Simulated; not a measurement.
# Ba2NiF2, PBE with spin-orbit coupling: a self-consistent calculation at fixed positions

Program: an electronic-structure code (development build), plane waves with its own PAW datasets. The cell is a known structure type with other elements put in, at an estimated volume. It was generated, and needn't be a real material.

## Input

Lengths are in Å, energies in eV and positions fractional. Keys for the starting density, mixing and convergence are left out.

```yaml
crystal:
  lattice:
    - [0.0, 4.10273271, 0.0]
    - [4.10273271, 0.0, 0.0]
    - [2.05136586, 2.05136586, -6.45004494]
  atoms:
    - { symbol: Ba, position: [0.3443, 0.3443, 0.3114] }
    - { symbol: Ba, position: [0.6557, 0.6557, 0.6886] }
    - { symbol: Ni, position: [0.0, 0.0, 0.0], spin: 2, spin_axis: [-0.21797, -0.88291, -0.41589] }
    - { symbol: F, position: [0.1411, 0.1411, 0.7178] }
    - { symbol: F, position: [0.8589, 0.8589, 0.2822] }
kpoints:
  mp_grid: { grid: [5, 5, 3], shift: [0.5, 0.5, 0.0] }
magnetization:
  noncollinear: true
  spin_orbit: true
scf:
  occupations: { method: methfessel_paxton, width: 0.1139 }
hamiltonian:
  pseudopotentials: { kind: paw_fr }
  xc: pbe
basis:
  ecutwfc: 420
```

## Result

- Free energy: -19367.5284 eV per cell, -3873.5057 eV per atom (its zero depends on the PAW datasets)
- Energy extrapolated to zero smearing: -19367.5282 eV per cell
- Valence electrons: 52
- k-points at the start of the run: 38
- Spin: spinor wavefunctions
- Total spin moment of the cell: about (0.6, -0.6, 0.0) μB

Electrons near each atom are the smooth valence density's integral over a sphere (radii in Å: Ba 1.40, Ni 1.38, F 0.96). The spheres may overlap, only waves up to 11 Å⁻¹ are summed, and the values aren't ionic charges. The spin moments are the program's own, under a smooth weight round each atom that overlaps its neighbours', so an atom can show some of a neighbour's spin and they needn't add up to the total.

| Atom | Electrons | Spin moment (x, y, z), μB |
|---|---|---|
| Ba 1 | 7.42 | 0.04, -0.05, 0.00 |
| Ba 2 | 7.42 | 0.04, -0.05, 0.00 |
| Ni 3 | 17.97 | 0.09, -0.10, 0.00 |
| F 4 | 6.73 | 0.03, -0.04, 0.00 |
| F 5 | 6.73 | 0.03, -0.04, 0.00 |

Long-wave Fourier components of the smooth valence density, as its integral over the cell times exp(-iG·r), in electrons:

| h k l | d, Å | Re | Im |
|---|---|---|---|
| 0 0 1 | 6.450 | 8.54 | 0.00 |
| 0 1 0 | 3.910 | 17.0 | 0.00 |
| 1 0 0 | 3.910 | 17.0 | 0.00 |
| 0 1 1 | 3.910 | 17.1 | 0.00 |
| 1 0 1 | 3.910 | 17.1 | 0.00 |
| 0 0 2 | 3.225 | -1.48 | 0.00 |
| 0 1 -1 | 2.968 | 10.5 | 0.00 |
| 1 0 -1 | 2.968 | 10.5 | 0.00 |
| 0 1 2 | 2.968 | 10.5 | 0.00 |
| 1 0 2 | 2.968 | 10.5 | 0.00 |
| 1 -1 0 | 2.901 | 30.3 | 0.00 |
| 1 1 1 | 2.901 | 30.3 | 0.00 |
| 1 1 0 | 2.646 | 8.64 | 0.00 |
| 1 -1 1 | 2.646 | 8.63 | 0.00 |

This state isn't known to be the ground state.
